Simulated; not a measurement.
# LaO6Ba2Ru, r2SCAN: a self-consistent calculation at fixed positions

Program: an electronic-structure code (development build), plane waves with its own PAW datasets. The cell matches entry 1534851 of the Crystallography Open Database, at 0.968 times its volume per atom.

## Input

Lengths are in Å, energies in eV and positions fractional. Keys for the starting density, mixing and convergence are left out.

```yaml
crystal:
  lattice:
    - [-3.00878942, 3.00745377, 4.22309128]
    - [2.96014215, -2.98683532, 4.22309128]
    - [3.00565312, 2.98683532, -4.22309128]
  atoms:
    - { symbol: La, position: [0.5, 0.0, 0.5] }
    - { symbol: O, position: [0.207, 0.252, 0.503] }
    - { symbol: O, position: [0.793, 0.748, 0.497] }
    - { symbol: O, position: [0.803, 0.286, 0.039] }
    - { symbol: O, position: [0.197, 0.714, 0.961] }
    - { symbol: Ba, position: [0.752, 0.75, 0.01] }
    - { symbol: Ba, position: [0.248, 0.25, 0.99] }
    - { symbol: Ru, position: [0.0, 0.5, 0.5] }
    - { symbol: O, position: [0.262, 0.728, 0.54] }
    - { symbol: O, position: [0.738, 0.272, 0.46] }
kpoints:
  mp_grid: { grid: [4, 4, 4], shift: [0.5, 0.5, 0.0] }
magnetization:
  spin_polarized: false
scf:
  occupations: { method: gaussian, width: 0.0282 }
  lower_state_search: "off"
hamiltonian:
  pseudopotentials: { kind: paw }
  xc: r2scan
basis:
  ecutwfc: 500
```

## Result

- Free energy: -27505.5600 eV per cell, -2750.5560 eV per atom (its zero depends on the PAW datasets)
- Energy extrapolated to zero smearing: -27505.5579 eV per cell
- Valence electrons: 83
- k-points at the start of the run: 32
- Spin: not polarised

Electrons near each atom are the smooth valence density's integral over a sphere (radii in Å: La 1.40, O 0.95, Ba 1.40, Ru 1.40). The spheres may overlap, only waves up to 11 Å⁻¹ are summed, and the values aren't ionic charges.

| Atom | Electrons |
|---|---|
| La 1 | 8.50 |
| O 2 | 5.73 |
| O 3 | 5.73 |
| O 4 | 5.72 |
| O 5 | 5.72 |
| Ba 6 | 7.36 |
| Ba 7 | 7.36 |
| Ru 8 | 16.05 |
| O 9 | 5.73 |
| O 10 | 5.73 |

Long-wave Fourier components of the smooth valence density, as the integral over the cell of the density times exp(-iG·r), in electrons:

| h k l | d, Å | Re | Im |
|---|---|---|---|
| 1 0 0 | 4.894 | 11.4 | 0.00 |
| 1 0 -1 | 4.886 | -10.2 | 0.00 |
| 0 1 -1 | 4.883 | 9.02 | 0.00 |
| 0 1 0 | 4.860 | -9.61 | 0.00 |
| 1 -1 0 | 4.229 | -17.9 | 0.00 |
| 0 0 1 | 4.227 | -17.8 | 0.00 |
| 1 1 -1 | 4.223 | 17.4 | 0.00 |
| 2 0 -1 | 2.997 | -11.8 | 0.00 |
| 1 -1 1 | 2.997 | 11.0 | 0.00 |
| 1 1 -2 | 2.991 | -12.1 | 0.00 |
| 1 1 0 | 2.984 | -12.2 | 0.00 |
| 1 -1 -1 | 2.983 | 11.5 | 0.00 |
| 0 2 -1 | 2.980 | -12.1 | 0.00 |
| 2 -1 0 | 2.557 | -1.78 | 0.00 |

This state isn't known to be the ground state.
